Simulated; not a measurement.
# YNi2Ge2, PBE: a self-consistent calculation at fixed positions

Program: an electronic-structure code (development build), plane waves with its own PAW datasets. The cell is a known structure type with other elements put in, at an estimated volume. It was generated, and needn't be a real material.

## Input

Lengths are in Å, energies in eV and positions fractional. Keys for the starting density, mixing and convergence are left out.

```yaml
crystal:
  lattice:
    - [0.0, 4.097485, 0.0]
    - [4.097485, 0.0, 0.0]
    - [2.048743, 2.048743, -4.770055]
  atoms:
    - { symbol: "Y", position: [0.0, 0.0, 0.0] }
    - { symbol: Ni, position: [0.75, 0.25, 0.5] }
    - { symbol: Ni, position: [0.25, 0.75, 0.5] }
    - { symbol: Ge, position: [0.371, 0.371, 0.258] }
    - { symbol: Ge, position: [0.629, 0.629, 0.742] }
kpoints:
  mp_grid: { grid: [5, 5, 4], shift: [0.5, 0.5, 0.0] }
magnetization:
  spin_polarized: false
scf:
  occupations: { method: fermi_dirac }
  lower_state_search: "off"
hamiltonian:
  pseudopotentials: { kind: paw }
  xc: pbe
basis:
  ecutwfc: 420
```

## Result

- Free energy: -24121.5958 eV per cell, -4824.3192 eV per atom (its zero depends on the PAW datasets)
- Energy extrapolated to zero smearing: -24121.5433 eV per cell
- Valence electrons: 75
- k-points at the start of the run: 33
- Spin: not polarised

Electrons near each atom are the smooth valence density's integral over a sphere (radii in Å: Y 1.40, Ni 1.38, Ge 1.40). The spheres may overlap, only waves up to 11 Å⁻¹ are summed, and the values aren't ionic charges.

| Atom | Electrons |
|---|---|
| Y 1 | 8.96 |
| Ni 2 | 17.81 |
| Ni 3 | 17.81 |
| Ge 4 | 13.31 |
| Ge 5 | 13.31 |

Long-wave Fourier components of the smooth valence density, as its integral over the cell times exp(-iG·r), in electrons:

| h k l | d, Å | Re | Im |
|---|---|---|---|
| 0 0 1 | 4.770 | -25.3 | 0.00 |
| 0 1 0 | 3.765 | -8.39 | 0.00 |
| 1 0 0 | 3.765 | -8.39 | 0.00 |
| 0 1 1 | 3.765 | -8.39 | 0.00 |
| 1 0 1 | 3.765 | -8.39 | 0.00 |
| 1 1 1 | 2.897 | -2.89 | 0.00 |
| 1 -1 0 | 2.897 | -2.89 | 0.00 |
| 0 1 -1 | 2.512 | 17.3 | 0.00 |
| 1 0 -1 | 2.512 | 17.3 | 0.00 |
| 0 1 2 | 2.512 | 17.3 | 0.00 |
| 1 0 2 | 2.512 | 17.3 | 0.00 |
| 1 1 0 | 2.476 | 27.7 | 0.00 |
| 1 1 2 | 2.476 | 27.7 | 0.00 |
| 1 -1 1 | 2.476 | 27.7 | 0.00 |

This state isn't known to be the ground state.
